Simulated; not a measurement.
# BaMnO6C2, r2SCAN: a self-consistent calculation at fixed positions

Program: an electronic-structure code (development build), plane waves with its own PAW datasets. The cell is a known structure type with other elements put in, at an estimated volume. It was generated, and needn't be a real material.

## Input

Lengths are in Å, energies in eV and positions fractional. Keys for the starting density, mixing and convergence are left out.

```yaml
crystal:
  lattice:
    - [4.9921112, 0.0, 0.0]
    - [-2.4960556, 4.32329603, 0.0]
    - [-2.4960556, 1.441095, 5.56505019]
  atoms:
    - { symbol: Ba, position: [0.5, 0.5, 0.5] }
    - { symbol: Mn, position: [0.0, 0.0, 0.0] }
    - { symbol: O, position: [0.1114, 0.44942, 0.77334] }
    - { symbol: O, position: [0.55058, 0.88864, 0.77334] }
    - { symbol: O, position: [0.11136, 0.8886, 0.77334] }
    - { symbol: O, position: [0.44942, 0.1114, 0.22666] }
    - { symbol: O, position: [0.88864, 0.55058, 0.22666] }
    - { symbol: O, position: [0.8886, 0.11136, 0.22666] }
    - { symbol: C, position: [0.26077, 0.73923, 0.78231] }
    - { symbol: C, position: [0.73923, 0.26077, 0.21769] }
kpoints:
  mp_grid: { grid: [4, 4, 3], shift: [0.5, 0.5, 0.0] }
magnetization:
  spin_polarized: false
scf:
  occupations: { method: cold, width: 0.0147 }
  lower_state_search: "off"
hamiltonian:
  pseudopotentials: { kind: paw }
  xc: r2scan
basis:
  ecutwfc: 500
```

## Result

- Free energy: -13784.9610 eV per cell, -1378.4961 eV per atom (its zero depends on the PAW datasets)
- Energy extrapolated to zero smearing: -13784.9610 eV per cell
- Valence electrons: 69
- k-points at the start of the run: 16
- Spin: not polarised

Electrons near each atom are the smooth valence density's integral over a sphere (radii in Å: Ba 1.40, Mn 1.40, O 0.95, C 1.06). The spheres may overlap, only waves up to 11 Å⁻¹ are summed, and the values aren't ionic charges.

| Atom | Electrons |
|---|---|
| Ba 1 | 7.32 |
| Mn 2 | 14.70 |
| O 3 | 6.04 |
| O 4 | 6.04 |
| O 5 | 6.04 |
| O 6 | 6.04 |
| O 7 | 6.04 |
| O 8 | 6.04 |
| C 9 | 6.20 |
| C 10 | 6.20 |

Long-wave Fourier components of the smooth valence density, as the integral over the cell of the density times exp(-iG·r), in electrons:

| h k l | d, Å | Re | Im |
|---|---|---|---|
| 0 0 1 | 5.565 | 12.4 | 0.00 |
| 0 1 0 | 4.185 | 12.4 | 0.00 |
| 1 0 0 | 4.185 | 12.4 | 0.00 |
| 1 -1 -1 | 4.185 | 12.4 | 0.00 |
| 1 0 -1 | 3.839 | 2.79 | 0.00 |
| 0 1 1 | 3.839 | 2.79 | 0.00 |
| 1 -1 0 | 3.839 | 2.79 | 0.00 |
| 0 1 -1 | 3.003 | 27.1 | 0.00 |
| 1 0 1 | 3.003 | 27.1 | 0.00 |
| 1 -1 -2 | 3.003 | 27.1 | 0.00 |
| 0 0 2 | 2.783 | -15.2 | 0.00 |
| 0 1 2 | 2.643 | -1.08 | 0.00 |
| 1 0 -2 | 2.643 | -1.08 | 0.00 |
| 1 -1 1 | 2.643 | -1.09 | 0.00 |

This state isn't known to be the ground state. Spin polarisation was switched off, and a magnetic state may lie much lower.
